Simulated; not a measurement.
# Ni2Ca4O6Cl2, a composed functional: a self-consistent calculation at fixed positions

Program: an electronic-structure code (development build), plane waves with its own PAW datasets. The cell is a known structure type with other elements put in, at an estimated volume. It was generated, and needn't be a real material.

## Input

Lengths are in Å, energies in eV and positions fractional. Keys for the starting density, mixing and convergence are left out.

```yaml
crystal:
  lattice:
    - [3.85353482, 0.0, 0.0]
    - [0.0, 3.85353482, 0.0]
    - [0.0, 0.0, 13.66963535]
  atoms:
    - { symbol: Ni, position: [0.25, 0.25, 0.2907] }
    - { symbol: Ni, position: [0.75, 0.75, 0.7093] }
    - { symbol: Ca, position: [0.25, 0.25, 0.841] }
    - { symbol: Ca, position: [0.75, 0.75, 0.159] }
    - { symbol: O, position: [0.75, 0.25, 0.2637] }
    - { symbol: O, position: [0.25, 0.75, 0.2637] }
    - { symbol: O, position: [0.25, 0.75, 0.7363] }
    - { symbol: O, position: [0.75, 0.25, 0.7363] }
    - { symbol: Cl, position: [0.25, 0.25, 0.0736] }
    - { symbol: Cl, position: [0.75, 0.75, 0.9264] }
    - { symbol: O, position: [0.25, 0.25, 0.4265] }
    - { symbol: O, position: [0.75, 0.75, 0.5735] }
    - { symbol: Ca, position: [0.25, 0.25, 0.5945] }
    - { symbol: Ca, position: [0.75, 0.75, 0.4055] }
kpoints:
  mp_grid: { grid: [5, 5, 2], shift: [0.5, 0.5, 0.0] }
magnetization:
  spin_polarized: false
scf:
  occupations: { method: fermi_dirac }
  lower_state_search: "off"
hamiltonian:
  pseudopotentials: { kind: paw }
  xc: { exchange: r2scan, correlation: pbe }
basis:
  ecutwfc: 500
```

## Result

- Free energy: -24571.4799 eV per cell, -1755.1057 eV per atom (its zero depends on the PAW datasets)
- Energy extrapolated to zero smearing: -24571.3460 eV per cell
- Valence electrons: 126
- k-points at the start of the run: 12
- Spin: not polarised

Electrons near each atom are the smooth valence density's integral over a sphere (radii in Å: Ni 1.38, Ca 1.40, O 0.95, Cl 1.28). The spheres may overlap, only waves up to 11 Å⁻¹ are summed, and the values aren't ionic charges.

| Atom | Electrons |
|---|---|
| Ni 1 | 18.23 |
| Ni 2 | 18.23 |
| Ca 3 | 8.46 |
| Ca 4 | 8.46 |
| O 5 | 5.70 |
| O 6 | 5.70 |
| O 7 | 5.70 |
| O 8 | 5.70 |
| Cl 9 | 6.28 |
| Cl 10 | 6.28 |
| O 11 | 5.67 |
| O 12 | 5.67 |
| Ca 13 | 8.37 |
| Ca 14 | 8.37 |

Long-wave Fourier components of the smooth valence density, as its integral over the cell times exp(-iG·r), in electrons:

| h k l | d, Å | Re | Im |
|---|---|---|---|
| 0 0 1 | 13.670 | -15.0 | 0.00 |
| 0 0 2 | 6.835 | -38.3 | 0.00 |
| 0 0 3 | 4.556 | 15.5 | 0.00 |
| 0 1 1 | 3.709 | -18.5 | 0.00 |
| 0 1 -1 | 3.709 | 18.5 | 0.00 |
| 1 0 1 | 3.709 | -18.5 | 0.00 |
| 1 0 -1 | 3.709 | 18.5 | 0.00 |
| 0 0 4 | 3.417 | 11.2 | 0.00 |
| 0 1 2 | 3.357 | 14.8 | 0.00 |
| 0 1 -2 | 3.357 | -14.8 | 0.00 |
| 1 0 2 | 3.357 | 14.8 | 0.00 |
| 1 0 -2 | 3.357 | -14.8 | 0.00 |
| 0 1 3 | 2.942 | 15.7 | 0.00 |
| 0 1 -3 | 2.942 | -15.7 | 0.00 |

This state isn't known to be the ground state.
